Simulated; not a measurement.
# WI, r2SCANh: a self-consistent calculation at fixed positions

Program: an electronic-structure code (development build), plane waves with its own PAW datasets. The cell is a known structure type with other elements put in, at an estimated volume. It was generated, and needn't be a real material.

## Input

Lengths are in Å, energies in eV and positions fractional. Keys for the starting density, mixing and convergence are left out.

```yaml
crystal:
  lattice:
    - [3.93420816, 0.0, 0.0]
    - [0.0, 3.93420816, 0.0]
    - [0.0, 0.0, 3.93420816]
  atoms:
    - { symbol: W, position: [0.0, 0.0, 0.0], spin: 1.0 }
    - { symbol: I, position: [0.5, 0.5, 0.5], spin: 0.0 }
kpoints:
  mp_grid: { grid: [3, 3, 3], shift: [0, 0, 0] }
magnetization:
  spin_polarized: true
scf:
  occupations: { method: fermi_dirac }
hamiltonian:
  pseudopotentials: { kind: paw }
  xc: r2scanh
basis:
  ecutwfc: 500
```

## Result

The hybrid ran on the mesh above. Its free energy and density were then corrected to a 5×5×5 mesh, by adding the change that an r2SCAN run showed between the two meshes.

- Free energy: -17918.6097 eV per cell, -8959.3049 eV per atom (its zero depends on the PAW datasets)
- Valence electrons: 31
- k-points at the start of the run: 4
- Spin: collinear
- Total spin moment of the cell: about 4.7 μB

Electrons near each atom are the smooth valence density's integral over a sphere (radii in Å: W 1.40, I 1.40). The spheres may overlap, only waves up to 11 Å⁻¹ are summed, and the values aren't ionic charges. The spin moments are the program's own, from other spheres that don't overlap.

| Atom | Electrons | Spin moment, μB |
|---|---|---|
| W 1 | 11.98 | 4.06 |
| I 2 | 15.04 | 0.13 |

Long-wave Fourier components of the smooth valence density, as its integral over the cell times exp(-iG·r), in electrons:

| h k l | d, Å | Re | Im |
|---|---|---|---|
| 0 0 1 | 3.934 | -2.88 | 0.00 |
| 0 1 0 | 3.934 | -2.88 | 0.00 |
| 1 0 0 | 3.934 | -2.88 | 0.00 |
| 0 1 1 | 2.782 | 16.2 | 0.00 |
| 0 1 -1 | 2.782 | 16.2 | 0.00 |
| 1 0 1 | 2.782 | 16.2 | 0.00 |
| 1 0 -1 | 2.782 | 16.2 | 0.00 |
| 1 1 0 | 2.782 | 16.2 | 0.00 |
| 1 -1 0 | 2.782 | 16.2 | 0.00 |
| 1 1 1 | 2.271 | -2.44 | 0.00 |
| 1 1 -1 | 2.271 | -2.44 | 0.00 |
| 1 -1 1 | 2.271 | -2.44 | 0.00 |
| 1 -1 -1 | 2.271 | -2.44 | 0.00 |
| 0 0 2 | 1.967 | 10.2 | 0.00 |

This state isn't known to be the ground state.
